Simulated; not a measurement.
# Mo4Ni2O8, a composed functional: a self-consistent calculation at fixed positions

Program: an electronic-structure code (development build), plane waves with its own PAW datasets. The cell is a known structure type with other elements put in, at an estimated volume. It was generated, and needn't be a real material.

## Input

Lengths are in Å, energies in eV and positions fractional. Keys for the starting density, mixing and convergence are left out.

```yaml
crystal:
  lattice:
    - [0.0, 0.0, 5.192266]
    - [3.788536, -3.788536, 2.596133]
    - [3.788536, 3.788536, -2.596133]
  atoms:
    - { symbol: Mo, position: [0.3222, 0.8556, 0.5] }
    - { symbol: Mo, position: [0.1778, 0.5, 0.8556] }
    - { symbol: Mo, position: [0.6778, 0.1444, 0.5] }
    - { symbol: Mo, position: [0.8222, 0.5, 0.1444] }
    - { symbol: Ni, position: [0.1699, 0.0, 0.0] }
    - { symbol: Ni, position: [0.6699, 0.0, 0.0] }
    - { symbol: O, position: [0.248, 0.112, 0.308] }
    - { symbol: O, position: [0.36, 0.692, 0.112] }
    - { symbol: O, position: [0.052, 0.888, 0.692] }
    - { symbol: O, position: [0.94, 0.308, 0.888] }
    - { symbol: O, position: [0.748, 0.692, 0.888] }
    - { symbol: O, position: [0.86, 0.888, 0.308] }
    - { symbol: O, position: [0.552, 0.308, 0.112] }
    - { symbol: O, position: [0.44, 0.112, 0.692] }
kpoints:
  mp_grid: { grid: [4, 4, 4], shift: [0.0, 0.0, 0.0] }
magnetization:
  spin_polarized: false
scf:
  occupations: { method: gaussian, width: 0.011 }
  lower_state_search: "off"
hamiltonian:
  pseudopotentials: { kind: paw }
  xc: { exchange: r2scan, correlation: pbe }
basis:
  ecutwfc: 500
```

## Result

- Free energy: -36096.9521 eV per cell, -2578.3537 eV per atom (its zero depends on the PAW datasets)
- Energy extrapolated to zero smearing: -36096.9519 eV per cell
- Valence electrons: 140
- k-points at the start of the run: 13
- Spin: not polarised

Electrons near each atom are the smooth valence density's integral over a sphere (radii in Å: Mo 1.40, Ni 1.38, O 0.95). The spheres may overlap, only waves up to 11 Å⁻¹ are summed, and the values aren't ionic charges.

| Atom | Electrons |
|---|---|
| Mo 1 | 13.11 |
| Mo 2 | 13.11 |
| Mo 3 | 13.11 |
| Mo 4 | 13.11 |
| Ni 5 | 19.78 |
| Ni 6 | 19.78 |
| O 7 | 5.92 |
| O 8 | 5.92 |
| O 9 | 5.92 |
| O 10 | 5.92 |
| O 11 | 5.92 |
| O 12 | 5.92 |
| O 13 | 5.92 |
| O 14 | 5.92 |

Long-wave Fourier components of the smooth valence density, as its integral over the cell times exp(-iG·r), in electrons:

| h k l | d, Å | Re | Im |
|---|---|---|---|
| 0 0 1 | 5.358 | 32.7 | 0.00 |
| 0 1 0 | 5.358 | 32.7 | 0.00 |
| 0 1 1 | 3.788 | -3.96 | 0.00 |
| 0 1 -1 | 3.788 | -3.96 | 0.00 |
| 1 0 1 | 2.838 | 13.9 | 8.80 |
| 1 0 -2 | 2.838 | -13.9 | -8.80 |
| 1 1 1 | 2.838 | -13.9 | -8.80 |
| 1 1 -2 | 2.838 | 13.9 | 8.80 |
| 1 2 0 | 2.838 | 13.9 | 8.80 |
| 1 2 -1 | 2.838 | -13.9 | -8.80 |
| 1 -1 0 | 2.838 | -13.9 | -8.80 |
| 1 -1 -1 | 2.838 | 13.9 | 8.80 |
| 0 0 2 | 2.679 | 26.8 | 0.00 |
| 0 2 0 | 2.679 | 26.8 | 0.00 |

This state isn't known to be the ground state.
